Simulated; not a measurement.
# Sn2Al2Sr3, PBEsol: a self-consistent calculation at fixed positions

Program: an electronic-structure code (development build), plane waves with its own PAW datasets. The cell is strained, with displaced atoms. It was generated, and needn't be a real material.

## Input

Lengths are in Å, energies in eV and positions fractional. Keys for the starting density, mixing and convergence are left out.

```yaml
crystal:
  lattice:
    - [0.021294, 0.002833, 5.030166]
    - [4.557207, -0.007164, 0.019231]
    - [2.252076, 10.065352, -2.499796]
  atoms:
    - { symbol: Sn, position: [0.359846, 0.641048, 0.732017] }
    - { symbol: Sn, position: [0.633794, 0.35114, 0.282077] }
    - { symbol: Al, position: [0.406735, 0.042695, 0.867171] }
    - { symbol: Al, position: [0.552909, 0.901892, 0.137286] }
    - { symbol: Sr, position: [0.992173, 0.486532, 0.000459] }
    - { symbol: Sr, position: [0.184358, 0.831437, 0.358661] }
    - { symbol: Sr, position: [0.810972, 0.20018, 0.618902] }
kpoints:
  mp_grid: { grid: [4, 4, 2], shift: [0.5, 0.5, 0.0] }
magnetization:
  spin_polarized: false
scf:
  occupations: { method: fermi_dirac }
  lower_state_search: "off"
hamiltonian:
  pseudopotentials: { kind: paw }
  xc: pbesol
basis:
  ecutwfc: 420
```

## Result

- Free energy: -23428.6958 eV per cell, -3346.9565 eV per atom (its zero depends on the PAW datasets)
- Energy extrapolated to zero smearing: -23428.6570 eV per cell
- Valence electrons: 64
- k-points at the start of the run: 16
- Spin: not polarised

Electrons near each atom are the smooth valence density's integral over a sphere (radii in Å: Sn 1.40, Al 1.40, Sr 1.40). The spheres may overlap, only waves up to 11 Å⁻¹ are summed, and the values aren't ionic charges.

| Atom | Electrons |
|---|---|
| Sn 1 | 12.36 |
| Sn 2 | 12.37 |
| Al 3 | 2.01 |
| Al 4 | 2.00 |
| Sr 5 | 7.98 |
| Sr 6 | 8.01 |
| Sr 7 | 7.99 |

Long-wave Fourier components of the smooth valence density, as its integral over the cell times exp(-iG·r), in electrons:

| h k l | d, Å | Re | Im |
|---|---|---|---|
| 0 0 1 | 10.070 | -3.95 | -0.77 |
| 0 0 2 | 5.035 | -15.7 | 1.76 |
| 1 0 0 | 4.881 | -5.00 | -0.25 |
| 1 0 -1 | 4.879 | -4.67 | -1.31 |
| 0 1 0 | 4.448 | -11.8 | -0.93 |
| 0 1 1 | 4.442 | -13.4 | 0.03 |
| 1 0 1 | 4.028 | 11.3 | -1.16 |
| 1 0 -2 | 4.023 | 11.1 | 3.56 |
| 0 1 -1 | 3.776 | 1.25 | 2.68 |
| 0 1 2 | 3.765 | 0.27 | -1.86 |
| 1 1 0 | 3.392 | 21.9 | -1.25 |
| 1 -1 -1 | 3.363 | 21.7 | 1.37 |
| 0 0 3 | 3.357 | 20.1 | 0.58 |
| 1 1 -1 | 3.216 | -16.0 | -0.25 |

This state isn't known to be the ground state.
